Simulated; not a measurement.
# NiCa2N2, a composed functional: a self-consistent calculation at fixed positions

Program: an electronic-structure code (development build), plane waves with its own PAW datasets. The cell is strained, with displaced atoms. It was generated, and needn't be a real material.

## Input

Lengths are in Å, energies in eV and positions fractional. Keys for the starting density, mixing and convergence are left out.

```yaml
crystal:
  lattice:
    - [0.047169, 3.681817, -0.062278]
    - [3.558448, 0.047169, 0.020465]
    - [1.767877, 1.970796, -6.097802]
  atoms:
    - { symbol: Ni, position: [0.967834, 0.96602, 0.006319], spin: 2.0 }
    - { symbol: Ca, position: [0.351445, 0.333364, 0.336116] }
    - { symbol: Ca, position: [0.652186, 0.665565, 0.703377] }
    - { symbol: "N", position: [0.149661, 0.146591, 0.735745] }
    - { symbol: "N", position: [0.828512, 0.835283, 0.287248] }
kpoints:
  mp_grid: { grid: [5, 5, 3], shift: [0, 0, 0] }
magnetization:
  spin_polarized: true
scf:
  occupations: { method: methfessel_paxton, width: 0.0253 }
hamiltonian:
  pseudopotentials: { kind: paw }
  xc:
    exchange: pbe
    correlation: pbe
    exx: { coeff: 0.396, omega: 0.292 }
basis:
  ecutwfc: 420
```

## Result

- Free energy: -10244.0480 eV per cell, -2048.8096 eV per atom (its zero depends on the PAW datasets)
- Energy extrapolated to zero smearing: -10244.0480 eV per cell
- Valence electrons: 48
- k-points at the start of the run: 38
- Spin: collinear
- Total spin moment of the cell: about 2.0 μB

Electrons near each atom are the smooth valence density's integral over a sphere (radii in Å: Ni 1.38, Ca 1.40, N 1.02). The spheres may overlap, only waves up to 11 Å⁻¹ are summed, and the values aren't ionic charges. The spin moments are the program's own, from other spheres that don't overlap.

| Atom | Electrons | Spin moment, μB |
|---|---|---|
| Ni 1 | 18.78 | 1.38 |
| Ca 2 | 8.54 | 0.01 |
| Ca 3 | 8.50 | 0.01 |
| N 4 | 5.04 | 0.18 |
| N 5 | 4.96 | 0.19 |

Long-wave Fourier components of the smooth valence density, as its integral over the cell times exp(-iG·r), in electrons:

| h k l | d, Å | Re | Im |
|---|---|---|---|
| 0 0 1 | 6.074 | 8.34 | 0.27 |
| 1 0 1 | 3.556 | 14.0 | 3.21 |
| 1 0 0 | 3.488 | 10.9 | 3.26 |
| 0 1 0 | 3.425 | 12.1 | 3.26 |
| 0 1 1 | 3.403 | 12.5 | 3.27 |
| 0 0 2 | 3.037 | -0.73 | 1.81 |
| 1 0 2 | 2.771 | 17.9 | -0.70 |
| 0 1 -1 | 2.689 | 16.7 | 3.74 |
| 1 0 -1 | 2.677 | 16.5 | 3.35 |
| 0 1 2 | 2.656 | 17.2 | -0.26 |
| 1 1 1 | 2.592 | 27.2 | 3.59 |
| 1 -1 0 | 2.524 | 27.6 | -0.21 |
| 1 1 2 | 2.397 | 8.01 | 4.84 |
| 1 1 0 | 2.371 | 4.81 | 4.47 |

This state isn't known to be the ground state.
